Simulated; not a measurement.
# Pd2Te8Cu2, PBE: a self-consistent calculation at fixed positions

Program: an electronic-structure code (development build), plane waves with its own PAW datasets. The cell is a known structure type with other elements put in, at an estimated volume. It was generated, and needn't be a real material.

## Input

Lengths are in Å, energies in eV and positions fractional. Keys for the starting density, mixing and convergence are left out.

```yaml
crystal:
  lattice:
    - [4.580074, 0.0, 0.0]
    - [0.0, 7.898983, 0.0]
    - [-0.498993, 0.0, 8.576055]
  atoms:
    - { symbol: Pd, position: [0.5, 0.0, 0.0] }
    - { symbol: Pd, position: [0.5, 0.5, 0.0] }
    - { symbol: Te, position: [0.0742, 0.25, 0.6384] }
    - { symbol: Te, position: [0.9258, 0.75, 0.3616] }
    - { symbol: Te, position: [0.4162, 0.0013, 0.6951] }
    - { symbol: Te, position: [0.5838, 0.5013, 0.3049] }
    - { symbol: Te, position: [0.5838, 0.9987, 0.3049] }
    - { symbol: Te, position: [0.4162, 0.4987, 0.6951] }
    - { symbol: Cu, position: [0.9752, 0.25, 0.3423] }
    - { symbol: Cu, position: [0.0248, 0.75, 0.6577] }
    - { symbol: Te, position: [0.1445, 0.25, 0.0623] }
    - { symbol: Te, position: [0.8555, 0.75, 0.9377] }
kpoints:
  mp_grid: { grid: [4, 3, 2], shift: [0.0, 0.5, 0.5] }
magnetization:
  spin_polarized: false
scf:
  occupations: { method: gaussian, width: 0.1191 }
  lower_state_search: "off"
hamiltonian:
  pseudopotentials: { kind: paw }
  xc: pbe
basis:
  ecutwfc: 420
```

## Result

- Free energy: -83035.1180 eV per cell, -6919.5932 eV per atom (its zero depends on the PAW datasets)
- Energy extrapolated to zero smearing: -83035.0861 eV per cell
- Valence electrons: 202
- k-points at the start of the run: 8
- Spin: not polarised

Electrons near each atom are the smooth valence density's integral over a sphere (radii in Å: Pd 1.40, Te 1.40, Cu 1.40). The spheres may overlap, only waves up to 11 Å⁻¹ are summed, and the values aren't ionic charges.

| Atom | Electrons |
|---|---|
| Pd 1 | 17.35 |
| Pd 2 | 17.35 |
| Te 3 | 14.30 |
| Te 4 | 14.30 |
| Te 5 | 14.20 |
| Te 6 | 14.20 |
| Te 7 | 14.20 |
| Te 8 | 14.20 |
| Cu 9 | 18.52 |
| Cu 10 | 18.52 |
| Te 11 | 14.12 |
| Te 12 | 14.12 |

Long-wave Fourier components of the smooth valence density, as its integral over the cell times exp(-iG·r), in electrons:

| h k l | d, Å | Re | Im |
|---|---|---|---|
| 0 0 1 | 8.576 | 2.29 | 0.00 |
| 0 1 1 | 5.810 | -18.6 | 0.00 |
| 0 1 -1 | 5.810 | 18.6 | 0.00 |
| 1 0 0 | 4.572 | -1.88 | 0.00 |
| 0 0 2 | 4.288 | -8.22 | 0.00 |
| 1 0 -1 | 4.136 | -59.7 | 0.00 |
| 1 1 0 | 3.957 | -23.3 | 0.00 |
| 1 -1 0 | 3.957 | 23.3 | 0.00 |
| 0 2 0 | 3.950 | -4.54 | 0.00 |
| 1 0 1 | 3.941 | -5.20 | 0.00 |
| 0 1 2 | 3.768 | -8.48 | 0.00 |
| 0 1 -2 | 3.768 | 8.48 | 0.00 |
| 1 1 -1 | 3.664 | 4.47 | 0.00 |
| 1 -1 -1 | 3.664 | -4.47 | 0.00 |

This state isn't known to be the ground state.
